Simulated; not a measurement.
# HoCeS2, a composed functional: a self-consistent calculation at fixed positions

Program: an electronic-structure code (development build), plane waves with its own PAW datasets. The cell is a known structure type with other elements put in, then strained and with its atoms displaced. It was generated, and needn't be a real material.

## Input

Lengths are in Å, energies in eV and positions fractional. Keys for the starting density, mixing and convergence are left out.

```yaml
crystal:
  lattice:
    - [1.852378, 3.206879, -0.007883]
    - [-1.845415, 3.202859, -0.013603]
    - [0.008959, -2.161037, 7.331162]
  atoms:
    - { symbol: Ho, position: [0.008884, 0.985479, 0.000787] }
    - { symbol: Ce, position: [0.542602, 0.429505, 0.498832] }
    - { symbol: S, position: [0.243703, 0.360476, 0.724248] }
    - { symbol: S, position: [0.847292, 0.774236, 0.3011] }
kpoints:
  mp_grid: { grid: [6, 6, 3], shift: [0.5, 0.5, 0.5] }
magnetization:
  spin_polarized: false
scf:
  occupations: { method: fermi_dirac, width: 0.0884 }
  lower_state_search: "off"
hamiltonian:
  pseudopotentials: { kind: paw }
  xc: { exchange: { rpw86: 0.53, b88: 0.47 }, correlation: pbe }
basis:
  ecutwfc: 420
```

## Result

- Free energy: -19812.7176 eV per cell, -4953.1794 eV per atom (its zero depends on the PAW datasets)
- Energy extrapolated to zero smearing: -19812.3855 eV per cell
- Valence electrons: 45
- k-points at the start of the run: 54
- Spin: not polarised

Electrons near each atom are the smooth valence density's integral over a sphere (radii in Å: Ho 1.40, Ce 1.40, S 1.32). The spheres may overlap, only waves up to 11 Å⁻¹ are summed, and the values aren't ionic charges.

| Atom | Electrons |
|---|---|
| Ho 1 | 18.98 |
| Ce 2 | 9.80 |
| S 3 | 5.64 |
| S 4 | 5.68 |

Long-wave Fourier components of the smooth valence density, as its integral over the cell times exp(-iG·r), in electrons:

| h k l | d, Å | Re | Im |
|---|---|---|---|
| 0 0 1 | 7.324 | 6.61 | 0.03 |
| 0 0 2 | 3.662 | 15.3 | 0.96 |
| 1 1 -1 | 3.174 | 10.0 | -0.93 |
| 1 0 0 | 3.172 | 11.0 | 0.01 |
| 0 1 0 | 3.164 | 8.01 | -0.26 |
| 1 0 -1 | 3.078 | 13.0 | -0.86 |
| 0 1 -1 | 3.077 | 13.6 | 5.08 |
| 1 1 0 | 3.071 | 14.3 | 5.05 |
| 1 1 -2 | 2.776 | 20.4 | -1.00 |
| 1 0 1 | 2.768 | 20.3 | -3.20 |
| 0 1 1 | 2.758 | 20.3 | 0.59 |
| 0 1 -2 | 2.594 | 11.7 | -0.97 |
| 1 0 -2 | 2.591 | 9.57 | 0.29 |
| 1 1 1 | 2.581 | 9.65 | -1.11 |

This state isn't known to be the ground state.
